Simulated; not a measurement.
# Sc10Sn6, PBE: a self-consistent calculation at fixed positions

Program: an electronic-structure code (development build), plane waves with its own PAW datasets. The cell is a slab in vacuum. It was generated, and needn't be a real material.

## Input

Lengths are in Å, energies in eV and positions fractional. Keys for the starting density, mixing and convergence are left out.

```yaml
crystal:
  lattice:
    - [10.46594, 0.0, 0.0]
    - [-3.360557, -7.723977, 0.0]
    - [0.0, 0.0, 14.986068]
  atoms:
    - { symbol: Sc, position: [0.396653, 0.816292, 0.304243] }
    - { symbol: Sc, position: [0.729809, 0.108654, 0.210159] }
    - { symbol: Sc, position: [0.104506, 0.173078, 0.115537] }
    - { symbol: Sc, position: [0.880984, 0.862992, 0.303147] }
    - { symbol: Sc, position: [0.939022, 0.711068, 0.06506] }
    - { symbol: Sc, position: [0.564535, 0.65298, 0.156529] }
    - { symbol: Sc, position: [0.203177, 0.585584, 0.064626] }
    - { symbol: Sc, position: [0.662362, 0.348777, 0.039125] }
    - { symbol: Sc, position: [0.461879, 0.255904, 0.174164] }
    - { symbol: Sc, position: [0.009859, 0.488555, 0.231491] }
    - { symbol: Sn, position: [0.164632, 0.899154, 0.181473] }
    - { symbol: Sn, position: [0.720325, 0.453961, 0.210374] }
    - { symbol: Sn, position: [0.26826, 0.437981, 0.242254] }
    - { symbol: Sn, position: [0.49164, 0.925551, 0.084875] }
    - { symbol: Sn, position: [0.935188, 0.322091, 0.052083] }
    - { symbol: Sn, position: [0.383427, 0.38415, 0.009846] }
kpoints:
  mp_grid: { grid: [2, 3, 1], shift: [0.0, 0.5, 0.0] }
magnetization:
  spin_polarized: false
scf:
  occupations: { method: fermi_dirac }
  lower_state_search: "off"
hamiltonian:
  pseudopotentials: { kind: paw }
  xc: pbe
basis:
  ecutwfc: 420
```

## Result

- Free energy: -57498.4536 eV per cell, -3593.6533 eV per atom (its zero depends on the PAW datasets)
- Energy extrapolated to zero smearing: -57498.0525 eV per cell
- Valence electrons: 194
- k-points at the start of the run: 4
- Spin: not polarised

Electrons near each atom are the smooth valence density's integral over a sphere (radii in Å: Sc 1.40, Sn 1.40). The spheres may overlap, only waves up to 11 Å⁻¹ are summed, and the values aren't ionic charges.

| Atom | Electrons |
|---|---|
| Sc 1 | 9.25 |
| Sc 2 | 9.34 |
| Sc 3 | 9.49 |
| Sc 4 | 9.22 |
| Sc 5 | 9.37 |
| Sc 6 | 9.40 |
| Sc 7 | 9.42 |
| Sc 8 | 9.52 |
| Sc 9 | 9.59 |
| Sc 10 | 9.43 |
| Sn 11 | 12.30 |
| Sn 12 | 12.53 |
| Sn 13 | 12.32 |
| Sn 14 | 12.22 |
| Sn 15 | 12.41 |
| Sn 16 | 12.24 |

Long-wave Fourier components of the smooth valence density, as the integral over the cell of the density times exp(-iG·r), in electrons:

| h k l | d, Å | Re | Im |
|---|---|---|---|
| 0 0 1 | 14.986 | 93.8 | -129 |
| 1 0 0 | 9.597 | -4.11 | -7.36 |
| 1 0 1 | 8.082 | -6.98 | -4.38 |
| 1 0 -1 | 8.082 | -0.70 | -5.39 |
| 0 1 0 | 7.724 | -27.5 | -9.92 |
| 1 -1 0 | 7.702 | -10.3 | -1.01 |
| 0 0 2 | 7.493 | -23.3 | -78.2 |
| 0 1 1 | 6.866 | -19.7 | -8.80 |
| 0 1 -1 | 6.866 | -23.6 | -30.8 |
| 1 -1 1 | 6.851 | -7.62 | 3.07 |
| 1 -1 -1 | 6.851 | -5.82 | -12.4 |
| 1 0 2 | 5.906 | -3.67 | -0.69 |
| 1 0 -2 | 5.906 | 0.77 | -3.15 |
| 0 1 2 | 5.378 | -20.3 | -3.69 |

This state isn't known to be the ground state.
